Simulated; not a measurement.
# Si2Sb2Ta2, r2SCAN: a self-consistent calculation at fixed positions

Program: an electronic-structure code (development build), plane waves with its own PAW datasets. The cell is a known structure type with other elements put in, then strained and with its atoms displaced. It was generated, and needn't be a real material.

## Input

Lengths are in Å, energies in eV and positions fractional. Keys for the starting density, mixing and convergence are left out.

```yaml
crystal:
  lattice:
    - [3.737549, 0.118123, 0.100392]
    - [0.118123, 3.708498, 0.005625]
    - [0.22543, 0.012631, 8.052858]
  atoms:
    - { symbol: Si, position: [0.001077, 0.997535, 0.005526] }
    - { symbol: Si, position: [0.510241, 0.477431, 0.000714] }
    - { symbol: Sb, position: [0.495275, 0.005764, 0.625076] }
    - { symbol: Sb, position: [0.992835, 0.529432, 0.388276] }
    - { symbol: Ta, position: [0.477356, 0.994015, 0.259978] }
    - { symbol: Ta, position: [0.014568, 0.500097, 0.740413] }
kpoints:
  mp_grid: { grid: [5, 5, 3], shift: [0.5, 0.5, 0.5] }
magnetization:
  spin_polarized: false
scf:
  occupations: { method: fermi_dirac }
  lower_state_search: "off"
hamiltonian:
  pseudopotentials: { kind: paw }
  xc: r2scan
basis:
  ecutwfc: 500
```

## Result

- Free energy: -34165.8622 eV per cell, -5694.3104 eV per atom (its zero depends on the PAW datasets)
- Energy extrapolated to zero smearing: -34165.8432 eV per cell
- Valence electrons: 64
- k-points at the start of the run: 38
- Spin: not polarised

Electrons near each atom are the smooth valence density's integral over a sphere (radii in Å: Si 1.40, Sb 1.40, Ta 1.40). The spheres may overlap, only waves up to 11 Å⁻¹ are summed, and the values aren't ionic charges.

| Atom | Electrons |
|---|---|
| Si 1 | 3.43 |
| Si 2 | 3.43 |
| Sb 3 | 13.43 |
| Sb 4 | 13.41 |
| Ta 5 | 11.26 |
| Ta 6 | 11.30 |

Long-wave Fourier components of the smooth valence density, as its integral over the cell times exp(-iG·r), in electrons:

| h k l | d, Å | Re | Im |
|---|---|---|---|
| 0 0 1 | 8.044 | -14.9 | 0.71 |
| 0 0 2 | 4.022 | -11.5 | -0.27 |
| 1 0 0 | 3.728 | 0.06 | -1.67 |
| 0 1 0 | 3.703 | 0.17 | 1.64 |
| 1 0 1 | 3.455 | -0.43 | 1.85 |
| 0 1 1 | 3.364 | 2.13 | -3.21 |
| 0 1 -1 | 3.363 | -1.26 | 0.58 |
| 1 0 -1 | 3.314 | -0.64 | -1.44 |
| 1 0 2 | 2.812 | 0.77 | 16.8 |
| 0 1 2 | 2.725 | -3.15 | -14.9 |
| 0 1 -2 | 2.724 | 0.51 | 14.7 |
| 1 1 0 | 2.714 | -26.2 | 0.74 |
| 0 0 3 | 2.681 | 13.2 | -1.33 |
| 1 0 -2 | 2.662 | 1.86 | -13.1 |

This state isn't known to be the ground state.
